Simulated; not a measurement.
# CrFeCo, LDA: a self-consistent calculation at fixed positions

Program: an electronic-structure code (development build), plane waves with its own PAW datasets. The cell is a known structure type with other elements put in, at an estimated volume, with no exact symmetry. It was generated, and needn't be a real material.

## Input

Lengths are in Å, energies in eV and positions fractional. Keys for the starting density, mixing and convergence are left out.

```yaml
crystal:
  lattice:
    - [2.56407705, 0.07406441, -0.09665909]
    - [-1.31034956, 2.28987683, 0.02696997]
    - [0.00729086, -0.02398623, 6.45958739]
  atoms:
    - { symbol: Cr, position: [0.022325646, 0.015785064, 0.998670041], spin: 2.78, spin_axis: [0.0, 0.0, 1.0] }
    - { symbol: Fe, position: [0.348051464, 0.694674818, 0.332552556], spin: 3.71, spin_axis: [0.86603, 0.0, -0.5] }
    - { symbol: Co, position: [0.66953185, 0.345561745, 0.661992604], spin: 2.78, spin_axis: [-0.86603, 0.0, -0.5] }
kpoints:
  mp_grid: { grid: [8, 8, 3], shift: [0.0, 0.5, 0.0] }
magnetization:
  noncollinear: true
  spin_orbit: false
scf:
  occupations: { method: fermi_dirac, width: 0.0356 }
hamiltonian:
  pseudopotentials: { kind: paw }
  xc: lda
basis:
  ecutwfc: 420
```

## Result

The moments were held by a constraint that the input above leaves out: spin_locking {"lock_directions": true}.

- Free energy: -12804.2703 eV per cell, -4268.0901 eV per atom (its zero depends on the PAW datasets)
- Energy extrapolated to zero smearing: -12804.2600 eV per cell
- Valence electrons: 47
- k-points at the start of the run: 96
- Spin: spinor wavefunctions
- Total spin moment of the cell: about (1.0, 0.0, -1.3) μB

Electrons near each atom are the smooth valence density's integral over a sphere (radii in Å: Cr 1.40, Fe 1.40, Co 1.39). The spheres may overlap, only waves up to 11 Å⁻¹ are summed, and the values aren't ionic charges. The spin moments are the program's own, under a smooth weight round each atom that overlaps its neighbours', so an atom can show some of a neighbour's spin and they needn't add up to the total.

| Atom | Electrons | Spin moment (x, y, z), μB |
|---|---|---|
| Cr 1 | 13.55 | 0.01, 0.00, 0.24 |
| Fe 2 | 15.74 | 1.77, 0.00, -1.02 |
| Co 3 | 16.69 | -0.82, 0.00, -0.48 |

Long-wave Fourier components of the smooth valence density, as its integral over the cell times exp(-iG·r), in electrons:

| h k l | d, Å | Re | Im |
|---|---|---|---|
| 0 0 1 | 6.455 | -2.92 | 0.75 |
| 0 0 2 | 3.227 | -2.09 | -1.26 |
| 0 1 0 | 2.327 | -1.74 | -0.63 |
| 1 0 0 | 2.262 | -3.15 | 0.54 |
| 1 -1 0 | 2.231 | -2.63 | -2.03 |
| 0 1 -1 | 2.197 | -2.92 | 1.70 |
| 0 1 1 | 2.180 | 26.2 | -2.67 |
| 1 0 -1 | 2.161 | 26.0 | -2.40 |
| 0 0 3 | 2.152 | 26.1 | 1.20 |
| 1 -1 -1 | 2.125 | -2.13 | 0.20 |
| 1 0 1 | 2.110 | -1.76 | -1.64 |
| 1 -1 1 | 2.092 | 25.3 | 1.41 |
| 0 1 -2 | 1.899 | 22.9 | -3.40 |
| 1 0 -2 | 1.887 | -2.26 | -1.22 |
